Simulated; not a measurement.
# Zn2N2As2S6, a composed functional: a self-consistent calculation at fixed positions

Program: an electronic-structure code (development build), plane waves with its own PAW datasets. The cell is a known structure type with other elements put in, at an estimated volume. It was generated, and needn't be a real material.

## Input

Lengths are in Å, energies in eV and positions fractional. Keys for the starting density, mixing and convergence are left out.

```yaml
crystal:
  lattice:
    - [-7.358071, 0.0, 0.0]
    - [-1.343838, -5.369622, 2.860978]
    - [-1.343838, 5.369622, 2.860978]
  atoms:
    - { symbol: Zn, position: [0.75, 0.9779, 0.0221] }
    - { symbol: Zn, position: [0.25, 0.0221, 0.9779] }
    - { symbol: "N", position: [0.2109, 0.7083, 0.3415] }
    - { symbol: "N", position: [0.7109, 0.3415, 0.7083] }
    - { symbol: As, position: [0.7126, 0.6672, 0.3718] }
    - { symbol: As, position: [0.2126, 0.3718, 0.6672] }
    - { symbol: S, position: [0.5786, 0.4229, 0.4407] }
    - { symbol: S, position: [0.0786, 0.4407, 0.4229] }
    - { symbol: S, position: [0.0172, 0.1856, 0.7538] }
    - { symbol: S, position: [0.5172, 0.7538, 0.1856] }
    - { symbol: S, position: [0.5631, 0.0225, 0.7669] }
    - { symbol: S, position: [0.0631, 0.7669, 0.0225] }
kpoints:
  mp_grid: { grid: [3, 4, 4], shift: [0.5, 0.5, 0.5] }
magnetization:
  spin_polarized: false
scf:
  occupations: { method: fermi_dirac }
  lower_state_search: "off"
hamiltonian:
  pseudopotentials: { kind: paw }
  xc: { exchange: { b88: 0.53, rpbe: 0.47 }, correlation: vwn5 }
basis:
  ecutwfc: 420
```

## Result

- Free energy: -22832.5591 eV per cell, -1902.7133 eV per atom (its zero depends on the PAW datasets)
- Energy extrapolated to zero smearing: -22832.4198 eV per cell
- Valence electrons: 100
- k-points at the start of the run: 16
- Spin: not polarised

Electrons near each atom are the smooth valence density's integral over a sphere (radii in Å: Zn 1.40, N 1.02, As 1.40, S 1.32). The spheres may overlap, only waves up to 11 Å⁻¹ are summed, and the values aren't ionic charges.

| Atom | Electrons |
|---|---|
| Zn 1 | 11.14 |
| Zn 2 | 11.14 |
| N 3 | 4.26 |
| N 4 | 4.26 |
| As 5 | 14.52 |
| As 6 | 14.52 |
| S 7 | 5.40 |
| S 8 | 5.40 |
| S 9 | 5.30 |
| S 10 | 5.30 |
| S 11 | 5.47 |
| S 12 | 5.47 |

Long-wave Fourier components of the smooth valence density, as its integral over the cell times exp(-iG·r), in electrons:

| h k l | d, Å | Re | Im |
|---|---|---|---|
| 0 1 -1 | 5.370 | 7.31 | 0.00 |
| 0 0 1 | 5.050 | 0.46 | 2.89 |
| 0 1 0 | 5.050 | 0.46 | 2.89 |
| 1 0 1 | 5.035 | 16.0 | 3.53 |
| 1 1 0 | 5.035 | -16.0 | -3.53 |
| 1 1 -1 | 4.180 | 13.1 | 7.06 |
| 1 -1 1 | 4.180 | -13.1 | -7.06 |
| 1 0 -1 | 3.449 | -10.1 | -6.79 |
| 1 -1 0 | 3.449 | 10.1 | 6.79 |
| 2 0 1 | 3.435 | -2.34 | 7.98 |
| 2 1 0 | 3.435 | -2.34 | 7.98 |
| 2 0 0 | 3.330 | -29.2 | -23.7 |
| 0 1 -2 | 3.035 | 29.4 | 8.51 |
| 0 2 -1 | 3.035 | 29.4 | -8.51 |

This state isn't known to be the ground state.
